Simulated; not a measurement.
# In2Li2O4, r2SCAN: a self-consistent calculation at fixed positions

Program: an electronic-structure code (development build), plane waves with its own PAW datasets. The cell is strained, with displaced atoms. It was generated, and needn't be a real material. It carries a charge of -2 e.

## Input

Lengths are in Å, energies in eV and positions fractional. Keys for the starting density, mixing and convergence are left out.

```yaml
crystal:
  lattice:
    - [0.000511, 4.395821, 0.033924]
    - [4.357803, 0.000511, 0.086477]
    - [2.086834, 2.161948, -4.70908]
  atoms:
    - { symbol: In, position: [0.091464, 0.991818, 0.988092] }
    - { symbol: In, position: [0.770263, 0.22244, 0.509716] }
    - { symbol: Li, position: [0.534349, 0.498945, 0.002228] }
    - { symbol: Li, position: [0.197736, 0.744438, 0.559875] }
    - { symbol: O, position: [0.240022, 0.229167, 0.528376] }
    - { symbol: O, position: [0.96795, 0.535322, 0.982119] }
    - { symbol: O, position: [0.495739, 0.972513, 0.00612] }
    - { symbol: O, position: [0.75547, 0.776259, 0.488773] }
kpoints:
  mp_grid: { grid: [5, 5, 4], shift: [0.5, 0.5, 0.5] }
magnetization:
  spin_polarized: false
scf:
  occupations: { method: fermi_dirac }
  lower_state_search: "off"
hamiltonian:
  pseudopotentials: { kind: paw }
  xc: r2scan
total_charge: -2
basis:
  ecutwfc: 500
```

## Result

- Free energy: -13889.2794 eV per cell, -1736.1599 eV per atom (its zero depends on the PAW datasets)
- Energy extrapolated to zero smearing: -13889.2524 eV per cell
- Valence electrons: 58
- k-points at the start of the run: 50
- Spin: not polarised

Electrons near each atom are the smooth valence density's integral over a sphere (radii in Å: In 1.40, Li 1.40, O 0.95). The spheres may overlap, only waves up to 11 Å⁻¹ are summed, and the values aren't ionic charges.

| Atom | Electrons |
|---|---|
| In 1 | 12.28 |
| In 2 | 11.98 |
| Li 3 | 3.38 |
| Li 4 | 3.34 |
| O 5 | 5.80 |
| O 6 | 5.79 |
| O 7 | 5.88 |
| O 8 | 5.79 |

Long-wave Fourier components of the smooth valence density, as the integral over the cell of the density times exp(-iG·r), in electrons:

| h k l | d, Å | Re | Im |
|---|---|---|---|
| 0 0 1 | 4.766 | 0.20 | 3.17 |
| 0 1 0 | 4.021 | 10.2 | -4.54 |
| 1 0 0 | 4.015 | 8.00 | 3.61 |
| 1 0 1 | 3.969 | 4.96 | -9.17 |
| 0 1 1 | 3.904 | 4.97 | 9.47 |
| 1 -1 0 | 3.094 | -0.70 | -4.17 |
| 1 1 1 | 3.093 | -0.85 | -5.35 |
| 1 1 0 | 2.642 | -0.61 | -3.57 |
| 0 1 -1 | 2.616 | 2.06 | 6.90 |
| 1 -1 1 | 2.616 | -0.33 | -7.50 |
| 1 0 -1 | 2.594 | 0.61 | -8.92 |
| 1 -1 -1 | 2.575 | -1.70 | -6.49 |
| 1 0 2 | 2.557 | 3.20 | 4.54 |
| 1 1 2 | 2.550 | -0.28 | -4.40 |

This state isn't known to be the ground state.
